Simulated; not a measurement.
# Be5Au, r2SCAN: a self-consistent calculation at fixed positions

Program: an electronic-structure code (development build), plane waves with its own PAW datasets. The cell is a known structure type with other elements put in, at an estimated volume, with no exact symmetry. It was generated, and needn't be a real material.

## Input

Lengths are in Å, energies in eV and positions fractional. Keys for the starting density, mixing and convergence are left out.

```yaml
crystal:
  lattice:
    - [0.00945081, 3.10693663, 3.07877248]
    - [2.97660435, 0.01177546, 3.07644784]
    - [2.9565369, 3.08454453, 0.03184291]
  atoms:
    - { symbol: Be, position: [0.604409, 0.66716, 0.607297] }
    - { symbol: Be, position: [0.142468, 0.602846, 0.623068] }
    - { symbol: Be, position: [0.621375, 0.640618, 0.12126] }
    - { symbol: Be, position: [0.632329, 0.111761, 0.636284] }
    - { symbol: Au, position: [0.007331, 0.986453, 0.004403] }
    - { symbol: Be, position: [0.228363, 0.256418, 0.24463] }
kpoints:
  mp_grid: { grid: [5, 5, 5], shift: [0.0, 0.5, 0.0] }
magnetization:
  spin_polarized: false
scf:
  occupations: { method: gaussian, width: 0.1477 }
  lower_state_search: "off"
hamiltonian:
  pseudopotentials: { kind: paw }
  xc: r2scan
basis:
  ecutwfc: 500
```

## Result

- Free energy: -13630.4839 eV per cell, -2271.7473 eV per atom (its zero depends on the PAW datasets)
- Energy extrapolated to zero smearing: -13630.4793 eV per cell
- Valence electrons: 29
- k-points at the start of the run: 63
- Spin: not polarised

Electrons near each atom are the smooth valence density's integral over a sphere (radii in Å: Be 1.31, Au 1.40). The spheres may overlap, only waves up to 11 Å⁻¹ are summed, and the values aren't ionic charges.

| Atom | Electrons |
|---|---|
| Be 1 | 2.49 |
| Be 2 | 2.44 |
| Be 3 | 2.47 |
| Be 4 | 2.46 |
| Au 5 | 18.22 |
| Be 6 | 1.90 |

Long-wave Fourier components of the smooth valence density, as its integral over the cell times exp(-iG·r), in electrons:

| h k l | d, Å | Re | Im |
|---|---|---|---|
| 1 1 1 | 3.526 | 11.8 | -0.31 |
| 1 0 0 | 3.511 | 11.9 | -0.27 |
| 0 1 0 | 3.509 | 12.1 | 1.77 |
| 0 0 1 | 3.478 | 11.9 | 0.07 |
| 1 0 1 | 3.090 | 11.5 | -0.97 |
| 1 1 0 | 3.061 | 11.1 | 0.41 |
| 0 1 1 | 2.962 | 11.0 | 0.68 |
| 2 1 1 | 2.187 | 8.26 | -0.26 |
| 0 1 -1 | 2.163 | 8.04 | 0.83 |
| 1 -1 0 | 2.142 | 7.89 | -0.86 |
| 1 2 1 | 2.139 | 7.94 | 0.78 |
| 1 1 2 | 2.134 | 7.93 | -0.12 |
| 1 0 -1 | 2.118 | 7.83 | -0.10 |
| 2 0 1 | 1.860 | 6.01 | -0.84 |

This state isn't known to be the ground state.
